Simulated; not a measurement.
# Mg4Sn4Sr4, r2SCAN: a self-consistent calculation at fixed positions

Program: an electronic-structure code (development build), plane waves with its own PAW datasets. The cell is strained, with displaced atoms. It was generated, and needn't be a real material.

## Input

Lengths are in Å, energies in eV and positions fractional. Keys for the starting density, mixing and convergence are left out.

```yaml
crystal:
  lattice:
    - [8.312137, -0.03146, 0.03375]
    - [-0.018922, 5.043947, -0.004716]
    - [0.036102, -0.008388, 8.955336]
  atoms:
    - { symbol: Mg, position: [0.640194, 0.249435, 0.067209] }
    - { symbol: Mg, position: [0.849048, 0.757195, 0.563202] }
    - { symbol: Mg, position: [0.142056, 0.259514, 0.42111] }
    - { symbol: Mg, position: [0.369426, 0.759717, 0.936266] }
    - { symbol: Sn, position: [0.273419, 0.278926, 0.107656] }
    - { symbol: Sn, position: [0.225439, 0.735124, 0.605605] }
    - { symbol: Sn, position: [0.780691, 0.257881, 0.394265] }
    - { symbol: Sn, position: [0.718035, 0.750541, 0.89425] }
    - { symbol: Sr, position: [0.502879, 0.259655, 0.684314] }
    - { symbol: Sr, position: [0.993829, 0.783558, 0.190306] }
    - { symbol: Sr, position: [0.00922, 0.269485, 0.817039] }
    - { symbol: Sr, position: [0.48664, 0.754953, 0.323557] }
kpoints:
  mp_grid: { grid: [2, 4, 2], shift: [0.5, 0.0, 0.0] }
magnetization:
  spin_polarized: false
scf:
  occupations: { method: gaussian, width: 0.0182 }
  lower_state_search: "off"
hamiltonian:
  pseudopotentials: { kind: paw }
  xc: r2scan
basis:
  ecutwfc: 500
```

## Result

- Free energy: -46088.2612 eV per cell, -3840.6884 eV per atom (its zero depends on the PAW datasets)
- Energy extrapolated to zero smearing: -46088.2612 eV per cell
- Valence electrons: 136
- k-points at the start of the run: 8
- Spin: not polarised

Electrons near each atom are the smooth valence density's integral over a sphere (radii in Å: Mg 1.40, Sn 1.40, Sr 1.40). The spheres may overlap, only waves up to 11 Å⁻¹ are summed, and the values aren't ionic charges.

| Atom | Electrons |
|---|---|
| Mg 1 | 8.79 |
| Mg 2 | 8.79 |
| Mg 3 | 8.81 |
| Mg 4 | 8.80 |
| Sn 5 | 12.34 |
| Sn 6 | 12.32 |
| Sn 7 | 12.33 |
| Sn 8 | 12.33 |
| Sr 9 | 7.99 |
| Sr 10 | 7.99 |
| Sr 11 | 7.98 |
| Sr 12 | 8.00 |

Long-wave Fourier components of the smooth valence density, as the integral over the cell of the density times exp(-iG·r), in electrons:

| h k l | d, Å | Re | Im |
|---|---|---|---|
| 0 0 1 | 8.955 | -0.46 | -1.13 |
| 1 0 0 | 8.312 | -1.01 | -0.27 |
| 1 0 1 | 6.117 | -15.2 | -1.77 |
| 1 0 -1 | 6.068 | -13.5 | 1.64 |
| 0 1 0 | 5.044 | -2.84 | 0.06 |
| 0 0 2 | 4.478 | 13.9 | 1.55 |
| 0 1 -1 | 4.398 | 17.0 | 0.38 |
| 0 1 1 | 4.391 | -15.9 | -1.71 |
| 1 -1 0 | 4.327 | 0.88 | 4.63 |
| 1 1 0 | 4.298 | -0.21 | 1.03 |
| 2 0 0 | 4.156 | -20.6 | 0.17 |
| 1 0 2 | 3.955 | -21.3 | 2.26 |
| 1 0 -2 | 3.929 | 17.5 | 0.98 |
| 1 -1 1 | 3.905 | 9.95 | -0.60 |

This state isn't known to be the ground state.
